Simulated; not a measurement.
# La2Co2C, r2SCAN: a self-consistent calculation at fixed positions

Program: an electronic-structure code (development build), plane waves with its own PAW datasets. The cell is a crystal's, with a point defect. It was generated, and needn't be a real material.

## Input

Lengths are in Å, energies in eV and positions fractional. Keys for the starting density, mixing and convergence are left out.

```yaml
crystal:
  lattice:
    - [-2.074465, 3.064487, 4.517841]
    - [4.152345, -0.011569, 0.009355]
    - [2.057554, 3.028797, -4.501614]
  atoms:
    - { symbol: La, position: [0.190691, 0.630415, 0.828996] }
    - { symbol: La, position: [0.794646, 0.321818, 0.180751] }
    - { symbol: Co, position: [0.302394, 0.997591, 0.318325] }
    - { symbol: Co, position: [0.717947, 0.044489, 0.713847] }
    - { symbol: C, position: [0.008795, 0.014857, 0.006197] }
kpoints:
  mp_grid: { grid: [4, 5, 4], shift: [0.5, 0.0, 0.0] }
magnetization:
  spin_polarized: false
scf:
  occupations: { method: fermi_dirac }
  lower_state_search: "off"
hamiltonian:
  pseudopotentials: { kind: paw }
  xc: r2scan
basis:
  ecutwfc: 500
```

## Result

- Free energy: -23042.4810 eV per cell, -4608.4962 eV per atom (its zero depends on the PAW datasets)
- Energy extrapolated to zero smearing: -23042.4085 eV per cell
- Valence electrons: 60
- k-points at the start of the run: 40
- Spin: not polarised

Electrons near each atom are the smooth valence density's integral over a sphere (radii in Å: La 1.40, Co 1.39, C 1.06). The spheres may overlap, only waves up to 11 Å⁻¹ are summed, and the values aren't ionic charges.

| Atom | Electrons |
|---|---|
| La 1 | 8.26 |
| La 2 | 8.24 |
| Co 3 | 16.81 |
| Co 4 | 16.96 |
| C 5 | 3.95 |

Long-wave Fourier components of the smooth valence density, as its integral over the cell times exp(-iG·r), in electrons:

| h k l | d, Å | Re | Im |
|---|---|---|---|
| 1 0 0 | 5.063 | 0.10 | 0.53 |
| 0 0 1 | 5.038 | 0.15 | 0.67 |
| 1 0 -1 | 4.514 | 23.6 | 0.32 |
| 0 1 0 | 3.779 | 24.1 | -4.89 |
| 1 -1 -1 | 3.766 | 28.2 | 5.10 |
| 1 -1 0 | 3.440 | -17.4 | 0.38 |
| 0 1 1 | 3.422 | -11.6 | -0.41 |
| 1 0 1 | 3.047 | -10.2 | 3.38 |
| 0 1 -1 | 2.737 | -5.46 | 0.77 |
| 1 1 0 | 2.736 | 3.41 | 0.96 |
| 2 -1 -1 | 2.735 | 0.01 | -0.92 |
| 1 -1 -2 | 2.719 | 1.99 | -1.44 |
| 2 0 -1 | 2.704 | -8.56 | -0.74 |
| 1 0 -2 | 2.693 | -13.0 | -1.84 |

This state isn't known to be the ground state.
